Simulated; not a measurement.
# FeSn2S4, PBE with spin-orbit coupling: a self-consistent calculation at fixed positions

Program: an electronic-structure code (development build), plane waves with its own PAW datasets. The cell is a known structure type with other elements put in, at an estimated volume. It was generated, and needn't be a real material.

## Input

Lengths are in Å, energies in eV and positions fractional. Keys for the starting density, mixing and convergence are left out.

```yaml
crystal:
  lattice:
    - [3.777568, 0.0, 0.0]
    - [-1.888784, 3.271473, 0.0]
    - [0.0, 0.0, 12.463699]
  atoms:
    - { symbol: Fe, position: [0.0, 0.0, 0.5], spin: 4, spin_axis: [1.0, 0.0, 0.0] }
    - { symbol: Sn, position: [0.3333, 0.6667, 0.2092] }
    - { symbol: Sn, position: [0.6667, 0.3333, 0.7908] }
    - { symbol: S, position: [0.3333, 0.6667, 0.8694] }
    - { symbol: S, position: [0.6667, 0.3333, 0.1306] }
    - { symbol: S, position: [0.3333, 0.6667, 0.3927] }
    - { symbol: S, position: [0.6667, 0.3333, 0.6073] }
kpoints:
  mp_grid: { grid: [6, 6, 2], shift: [0.0, 0.0, 0.5] }
magnetization:
  noncollinear: true
  spin_orbit: true
scf:
  occupations: { method: fermi_dirac, width: 0.044 }
hamiltonian:
  pseudopotentials: { kind: paw_fr }
  xc: pbe
basis:
  ecutwfc: 420
```

## Result

- Free energy: -20140.6680 eV per cell, -2877.2383 eV per atom (its zero depends on the PAW datasets)
- Energy extrapolated to zero smearing: -20140.6513 eV per cell
- Valence electrons: 68
- k-points at the start of the run: 36
- Spin: spinor wavefunctions
- Total spin moment of the cell: about (3.7, 0.0, 0.0) μB

Electrons near each atom are the smooth valence density's integral over a sphere (radii in Å: Fe 1.40, Sn 1.40, S 1.32). The spheres may overlap, only waves up to 11 Å⁻¹ are summed, and the values aren't ionic charges. The spin moments are the program's own, under a smooth weight round each atom that overlaps its neighbours', so an atom can show some of a neighbour's spin and they needn't add up to the total.

| Atom | Electrons | Spin moment (x, y, z), μB |
|---|---|---|
| Fe 1 | 15.16 | 3.04, 0.00, 0.00 |
| Sn 2 | 12.59 | 0.03, 0.00, 0.00 |
| Sn 3 | 12.59 | 0.03, 0.00, 0.00 |
| S 4 | 5.52 | 0.02, 0.00, 0.00 |
| S 5 | 5.52 | 0.02, 0.00, 0.00 |
| S 6 | 5.44 | 0.11, 0.00, 0.00 |
| S 7 | 5.44 | 0.11, 0.00, 0.00 |

Long-wave Fourier components of the smooth valence density, as its integral over the cell times exp(-iG·r), in electrons:

| h k l | d, Å | Re | Im |
|---|---|---|---|
| 0 0 1 | 12.464 | -9.99 | 0.00 |
| 0 0 2 | 6.232 | -4.70 | 0.00 |
| 0 0 3 | 4.155 | -29.7 | 0.00 |
| 0 1 0 | 3.272 | -2.86 | 0.00 |
| 1 0 0 | 3.272 | -2.87 | 0.00 |
| 1 -1 0 | 3.272 | -2.89 | 0.00 |
| 0 1 1 | 3.164 | 0.06 | 0.00 |
| 0 1 -1 | 3.164 | -27.2 | 0.00 |
| 1 0 1 | 3.164 | -27.2 | 0.00 |
| 1 0 -1 | 3.164 | 0.08 | 0.00 |
| 1 -1 1 | 3.164 | 0.08 | 0.00 |
| 1 -1 -1 | 3.164 | -27.2 | 0.00 |
| 0 0 4 | 3.116 | 9.42 | 0.00 |
| 0 1 2 | 2.897 | 16.0 | 0.00 |

This state isn't known to be the ground state.
